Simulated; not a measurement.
# Sn4Ir4Ga3Lu, r2SCAN: a self-consistent calculation at fixed positions

Program: an electronic-structure code (development build), plane waves with its own PAW datasets. The cell is a stack of two films. It was generated, and needn't be a real material.

## Input

Lengths are in Å, energies in eV and positions fractional. Keys for the starting density, mixing and convergence are left out.

```yaml
crystal:
  lattice:
    - [4.130232, -0.02271, -0.015795]
    - [0.02698, -4.882066, 0.059712]
    - [-0.046025, -0.146453, 11.937673]
  atoms:
    - { symbol: Sn, position: [0.34824, 0.476701, 0.138514] }
    - { symbol: Sn, position: [0.79398, 0.462615, 0.458515] }
    - { symbol: Sn, position: [0.832459, 0.976138, 0.048437] }
    - { symbol: Sn, position: [0.319444, 0.968774, 0.351803] }
    - { symbol: Ir, position: [0.810717, 0.24747, 0.248892] }
    - { symbol: Ir, position: [0.334262, 0.185279, 0.548139] }
    - { symbol: Ir, position: [0.851639, 0.707782, 0.256088] }
    - { symbol: Ir, position: [0.329371, 0.72636, 0.560439] }
    - { symbol: Ga, position: [0.49706, 0.311736, 0.893761] }
    - { symbol: Ga, position: [0.001034, 0.869032, 0.891792] }
    - { symbol: Ga, position: [0.496628, 0.856131, 0.727665] }
    - { symbol: Lu, position: [0.018699, 0.354713, 0.729913] }
kpoints:
  mp_grid: { grid: [4, 4, 2], shift: [0.0, 0.5, 0.0] }
magnetization:
  spin_polarized: false
scf:
  occupations: { method: fermi_dirac }
  lower_state_search: "off"
hamiltonian:
  pseudopotentials: { kind: paw }
  xc: r2scan
basis:
  ecutwfc: 500
```

## Result

- Free energy: -98060.4831 eV per cell, -8171.7069 eV per atom (its zero depends on the PAW datasets)
- Energy extrapolated to zero smearing: -98060.3560 eV per cell
- Valence electrons: 188
- k-points at the start of the run: 16
- Spin: not polarised

Electrons near each atom are the smooth valence density's integral over a sphere (radii in Å: Sn 1.40, Ir 1.40, Ga 1.40, Lu 1.40). The spheres may overlap, only waves up to 11 Å⁻¹ are summed, and the values aren't ionic charges.

| Atom | Electrons |
|---|---|
| Sn 1 | 12.35 |
| Sn 2 | 12.48 |
| Sn 3 | 12.61 |
| Sn 4 | 12.49 |
| Ir 5 | 16.49 |
| Ir 6 | 16.49 |
| Ir 7 | 16.49 |
| Ir 8 | 16.52 |
| Ga 9 | 11.95 |
| Ga 10 | 12.45 |
| Ga 11 | 12.33 |
| Lu 12 | 22.94 |

Long-wave Fourier components of the smooth valence density, as its integral over the cell times exp(-iG·r), in electrons:

| h k l | d, Å | Re | Im |
|---|---|---|---|
| 0 0 1 | 11.935 | -16.0 | 2.00 |
| 0 0 2 | 5.967 | -19.5 | -4.88 |
| 0 1 0 | 4.881 | -2.60 | -10.0 |
| 0 1 1 | 4.557 | 14.8 | -0.79 |
| 0 1 -1 | 4.479 | -0.47 | 0.21 |
| 1 0 0 | 4.130 | 6.83 | -1.86 |
| 0 0 3 | 3.978 | -9.41 | 13.6 |
| 1 0 -1 | 3.912 | -11.9 | 20.3 |
| 1 0 1 | 3.893 | 33.7 | 17.9 |
| 0 1 2 | 3.824 | 10.0 | 16.4 |
| 0 1 -2 | 3.733 | 10.2 | -5.44 |
| 1 0 -2 | 3.409 | -7.63 | -20.2 |
| 1 0 2 | 3.384 | -32.3 | -8.75 |
| 1 1 0 | 3.170 | -4.22 | -7.89 |

This state isn't known to be the ground state.
